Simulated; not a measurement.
# Cu5Zr, a composed functional: a self-consistent calculation at fixed positions

Program: an electronic-structure code (development build), plane waves with its own PAW datasets. The cell is strained, with displaced atoms. It was generated, and needn't be a real material.

## Input

Lengths are in Å, energies in eV and positions fractional. Keys for the starting density, mixing and convergence are left out.

```yaml
crystal:
  lattice:
    - [0.135375, 3.347503, 3.625587]
    - [3.669128, 0.102975, 3.657987]
    - [3.66852, 3.379295, 0.103583]
  atoms:
    - { symbol: Cu, position: [0.270023, 0.281742, 0.247205] }
    - { symbol: Cu, position: [0.634877, 0.596364, 0.658983] }
    - { symbol: Cu, position: [0.158953, 0.607817, 0.631337] }
    - { symbol: Cu, position: [0.61175, 0.622441, 0.139739] }
    - { symbol: Cu, position: [0.680179, 0.151622, 0.571675] }
    - { symbol: Zr, position: [0.026389, 0.013733, 0.964992] }
kpoints:
  mp_grid: { grid: [3, 3, 3], shift: [0, 0, 0] }
magnetization:
  spin_polarized: false
scf:
  occupations: { method: fermi_dirac, width: 0.0273 }
hamiltonian:
  pseudopotentials: { kind: paw }
  xc: { exchange: pbe, correlation: pbe, exx: { coeff: 0.145 } }
basis:
  ecutwfc: 420
```

## Result

The hybrid ran on the mesh above. Its free energy and density were then corrected to a 5×5×5 mesh, by adding the change that a PBE run showed between the two meshes.

- Free energy: -37307.9212 eV per cell, -6217.9869 eV per atom (its zero depends on the PAW datasets)
- Valence electrons: 107
- k-points at the start of the run: 14
- Spin: not polarised

Electrons near each atom are the smooth valence density's integral over a sphere (radii in Å: Cu 1.40, Zr 1.40). The spheres may overlap, only waves up to 11 Å⁻¹ are summed, and the values aren't ionic charges.

| Atom | Electrons |
|---|---|
| Cu 1 | 18.40 |
| Cu 2 | 18.84 |
| Cu 3 | 18.80 |
| Cu 4 | 18.89 |
| Cu 5 | 18.86 |
| Zr 6 | 9.88 |

Long-wave Fourier components of the smooth valence density, as its integral over the cell times exp(-iG·r), in electrons:

| h k l | d, Å | Re | Im |
|---|---|---|---|
| 1 1 1 | 4.163 | -12.6 | -5.00 |
| 0 0 1 | 4.009 | -16.2 | 5.63 |
| 0 1 0 | 3.998 | -23.8 | 0.88 |
| 1 0 0 | 3.959 | -15.7 | 6.29 |
| 0 1 1 | 3.597 | -9.36 | 3.56 |
| 1 1 0 | 3.587 | 4.73 | 1.32 |
| 1 0 1 | 3.310 | -9.10 | 2.12 |
| 1 2 1 | 2.589 | 17.5 | -3.87 |
| 1 0 -1 | 2.494 | 14.6 | -9.99 |
| 1 1 2 | 2.484 | 17.4 | 1.84 |
| 2 1 1 | 2.457 | 15.5 | -5.12 |
| 0 1 -1 | 2.409 | 17.3 | 7.63 |
| 1 -1 0 | 2.390 | 17.5 | 4.75 |
| 1 2 2 | 2.203 | 14.1 | -28.7 |

This state isn't known to be the ground state.
